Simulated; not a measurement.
# HgLa, PBE: a self-consistent calculation at fixed positions

Program: an electronic-structure code (development build), plane waves with its own PAW datasets. The cell is a known structure type with other elements put in, then strained and with its atoms displaced. It was generated, and needn't be a real material.

## Input

Lengths are in Å, energies in eV and positions fractional. Keys for the starting density, mixing and convergence are left out.

```yaml
crystal:
  lattice:
    - [1.969646, 3.2513, 0.098471]
    - [-1.814377, 3.161656, 0.035798]
    - [0.024588, -2.043223, 4.6156]
  atoms:
    - { symbol: Hg, position: [0.956771, 0.033445, 0.018917] }
    - { symbol: La, position: [0.460384, 0.493845, 0.454965] }
kpoints:
  mp_grid: { grid: [6, 6, 4], shift: [0.5, 0.0, 0.0] }
magnetization:
  spin_polarized: false
scf:
  occupations: { method: fermi_dirac }
  lower_state_search: "off"
hamiltonian:
  pseudopotentials: { kind: paw }
  xc: pbe
basis:
  ecutwfc: 420
```

## Result

- Free energy: -20063.7915 eV per cell, -10031.8957 eV per atom (its zero depends on the PAW datasets)
- Energy extrapolated to zero smearing: -20063.7541 eV per cell
- Valence electrons: 31
- k-points at the start of the run: 72
- Spin: not polarised

Electrons near each atom are the smooth valence density's integral over a sphere (radii in Å: Hg 1.40, La 1.40). The spheres may overlap, only waves up to 11 Å⁻¹ are summed, and the values aren't ionic charges.

| Atom | Electrons |
|---|---|
| Hg 1 | 18.74 |
| La 2 | 8.32 |

Long-wave Fourier components of the smooth valence density, as its integral over the cell times exp(-iG·r), in electrons:

| h k l | d, Å | Re | Im |
|---|---|---|---|
| 0 0 1 | 4.656 | 9.49 | -3.89 |
| 1 0 0 | 3.269 | 8.48 | 2.46 |
| 0 1 0 | 3.105 | 8.39 | -2.87 |
| 1 1 -1 | 3.094 | 8.44 | 2.30 |
| 1 1 0 | 2.956 | 16.0 | 1.83 |
| 1 0 -1 | 2.946 | 15.2 | 4.57 |
| 0 1 -1 | 2.909 | 15.7 | -2.00 |
| 1 0 1 | 2.468 | 12.4 | 2.90 |
| 0 1 1 | 2.347 | 11.4 | -2.39 |
| 0 0 2 | 2.328 | 11.2 | -1.00 |
| 1 1 -2 | 2.314 | 11.2 | 2.20 |
| 1 1 1 | 2.148 | 6.91 | -1.54 |
| 0 1 -2 | 2.108 | 6.76 | 1.15 |
| 1 0 -2 | 2.089 | 5.50 | 4.54 |

This state isn't known to be the ground state.
